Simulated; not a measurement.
# F4Ni2, PBE0: a self-consistent calculation at fixed positions

Program: an electronic-structure code (development build), plane waves with its own PAW datasets. The cell matches entry 2100984 of the Crystallography Open Database, at 0.999 times its volume per atom.

## Input

Lengths are in Å, energies in eV and positions fractional. Keys for the starting density, mixing and convergence are left out.

```yaml
crystal:
  lattice:
    - [4.648266, 0.0, 0.0]
    - [0.0, 4.648266, 0.0]
    - [0.0, 0.0, 3.082649]
  atoms:
    - { symbol: F, position: [0.30369, 0.30369, 0.0] }
    - { symbol: F, position: [0.19631, 0.80369, 0.5] }
    - { symbol: F, position: [0.69631, 0.69631, 0.0] }
    - { symbol: F, position: [0.80369, 0.19631, 0.5] }
    - { symbol: Ni, position: [0.0, 0.0, 0.0], spin: 2.0 }
    - { symbol: Ni, position: [0.5, 0.5, 0.5], spin: -2.0 }
kpoints:
  mp_grid: { grid: [4, 4, 6], shift: [0, 0, 0] }
magnetization:
  spin_polarized: true
scf:
  occupations: { method: fermi_dirac }
hamiltonian:
  pseudopotentials: { kind: paw }
  xc: pbe0
basis:
  ecutwfc: 420
```

## Result

- Free energy: -14911.9614 eV per cell, -2485.3269 eV per atom (its zero depends on the PAW datasets)
- Energy extrapolated to zero smearing: -14911.9614 eV per cell
- Valence electrons: 64
- k-points at the start of the run: 28
- Spin: collinear
- Total spin moment of the cell: about 0.0 μB

Electrons near each atom are the smooth valence density's integral over a sphere (radii in Å: F 0.96, Ni 1.38). The spheres may overlap, only waves up to 11 Å⁻¹ are summed, and the values aren't ionic charges. The spin moments are the program's own, from other spheres that don't overlap.

| Atom | Electrons | Spin moment, μB |
|---|---|---|
| F 1 | 6.78 | -0.03 |
| F 2 | 6.78 | 0.03 |
| F 3 | 6.78 | -0.03 |
| F 4 | 6.78 | 0.03 |
| Ni 5 | 17.54 | 1.76 |
| Ni 6 | 17.54 | -1.76 |

Long-wave Fourier components of the smooth valence density, as its integral over the cell times exp(-iG·r), in electrons:

| h k l | d, Å | Re | Im |
|---|---|---|---|
| 1 1 0 | 3.287 | 30.3 | 0.00 |
| 1 -1 0 | 3.287 | 30.3 | 0.00 |
| 0 1 1 | 2.569 | 18.2 | 0.00 |
| 0 1 -1 | 2.569 | 18.2 | 0.00 |
| 1 0 1 | 2.569 | 18.2 | 0.00 |
| 1 0 -1 | 2.569 | 18.2 | 0.00 |
| 0 2 0 | 2.324 | 9.00 | 0.00 |
| 2 0 0 | 2.324 | 9.00 | 0.00 |
| 1 1 1 | 2.248 | -16.0 | 0.00 |
| 1 1 -1 | 2.248 | -16.0 | 0.00 |
| 1 -1 1 | 2.248 | 16.0 | 0.00 |
| 1 -1 -1 | 2.248 | 16.0 | 0.00 |
| 1 2 0 | 2.079 | 9.85 | 0.00 |
| 1 -2 0 | 2.079 | -9.85 | 0.00 |

This state isn't known to be the ground state.
